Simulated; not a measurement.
# Sn4Mn2La2O8, revPBE: a self-consistent calculation at fixed positions

Program: an electronic-structure code (development build), plane waves with its own PAW datasets. The cell is a known structure type with other elements put in, at an estimated volume. It was generated, and needn't be a real material.

## Input

Lengths are in Å, energies in eV and positions fractional. Keys for the starting density, mixing and convergence are left out.

```yaml
crystal:
  lattice:
    - [5.513276, 0.0, 0.0]
    - [0.0, 5.582614, 0.0]
    - [-0.287404, 0.0, 7.413806]
  atoms:
    - { symbol: Sn, position: [0.29985, 0.25, 0.50484] }
    - { symbol: Sn, position: [0.70015, 0.75, 0.49516] }
    - { symbol: Sn, position: [0.85438, 0.25, 0.82005] }
    - { symbol: Sn, position: [0.14562, 0.75, 0.17995] }
    - { symbol: Mn, position: [0.78706, 0.25, 0.25549] }
    - { symbol: Mn, position: [0.21294, 0.75, 0.74451] }
    - { symbol: La, position: [0.3668, 0.25, 0.0259] }
    - { symbol: La, position: [0.6332, 0.75, 0.9741] }
    - { symbol: O, position: [0.7983, 0.25, 0.4681] }
    - { symbol: O, position: [0.2017, 0.75, 0.5319] }
    - { symbol: O, position: [0.0524, 0.25, 0.1793] }
    - { symbol: O, position: [0.9476, 0.75, 0.8207] }
    - { symbol: O, position: [0.6402, 0.0223, 0.1813] }
    - { symbol: O, position: [0.3598, 0.5223, 0.8187] }
    - { symbol: O, position: [0.3598, 0.9777, 0.8187] }
    - { symbol: O, position: [0.6402, 0.4777, 0.1813] }
kpoints:
  mp_grid: { grid: [3, 3, 3], shift: [0.5, 0.0, 0.0] }
magnetization:
  spin_polarized: false
scf:
  occupations: { method: gaussian, width: 0.0779 }
  lower_state_search: "off"
hamiltonian:
  pseudopotentials: { kind: paw }
  xc: revpbe
basis:
  ecutwfc: 420
```

## Result

- Free energy: -48979.3941 eV per cell, -3061.2121 eV per atom (its zero depends on the PAW datasets)
- Energy extrapolated to zero smearing: -48979.3840 eV per cell
- Valence electrons: 156
- k-points at the start of the run: 10
- Spin: not polarised

Electrons near each atom are the smooth valence density's integral over a sphere (radii in Å: Sn 1.40, Mn 1.40, La 1.40, O 0.95). The spheres may overlap, only waves up to 11 Å⁻¹ are summed, and the values aren't ionic charges.

| Atom | Electrons |
|---|---|
| Sn 1 | 11.99 |
| Sn 2 | 11.99 |
| Sn 3 | 12.22 |
| Sn 4 | 12.22 |
| Mn 5 | 19.24 |
| Mn 6 | 19.24 |
| La 7 | 8.94 |
| La 8 | 8.94 |
| O 9 | 5.78 |
| O 10 | 5.78 |
| O 11 | 5.90 |
| O 12 | 5.90 |
| O 13 | 5.96 |
| O 14 | 5.96 |
| O 15 | 5.96 |
| O 16 | 5.96 |

Long-wave Fourier components of the smooth valence density, as its integral over the cell times exp(-iG·r), in electrons:

| h k l | d, Å | Re | Im |
|---|---|---|---|
| 0 0 1 | 7.414 | 6.07 | 0.00 |
| 1 0 0 | 5.509 | 2.10 | 0.00 |
| 1 0 -1 | 4.506 | -23.2 | 0.00 |
| 0 1 1 | 4.460 | -21.2 | 0.00 |
| 0 1 -1 | 4.460 | 21.2 | 0.00 |
| 1 0 1 | 4.342 | 19.9 | 0.00 |
| 1 1 0 | 3.921 | 19.5 | 0.00 |
| 1 -1 0 | 3.921 | -19.5 | 0.00 |
| 0 0 2 | 3.707 | -15.5 | 0.00 |
| 1 1 -1 | 3.506 | 6.95 | 0.00 |
| 1 -1 -1 | 3.506 | -6.95 | 0.00 |
| 1 1 1 | 3.427 | 4.34 | 0.00 |
| 1 -1 1 | 3.427 | -4.34 | 0.00 |
| 1 0 -2 | 3.132 | -7.87 | 0.00 |

This state isn't known to be the ground state.
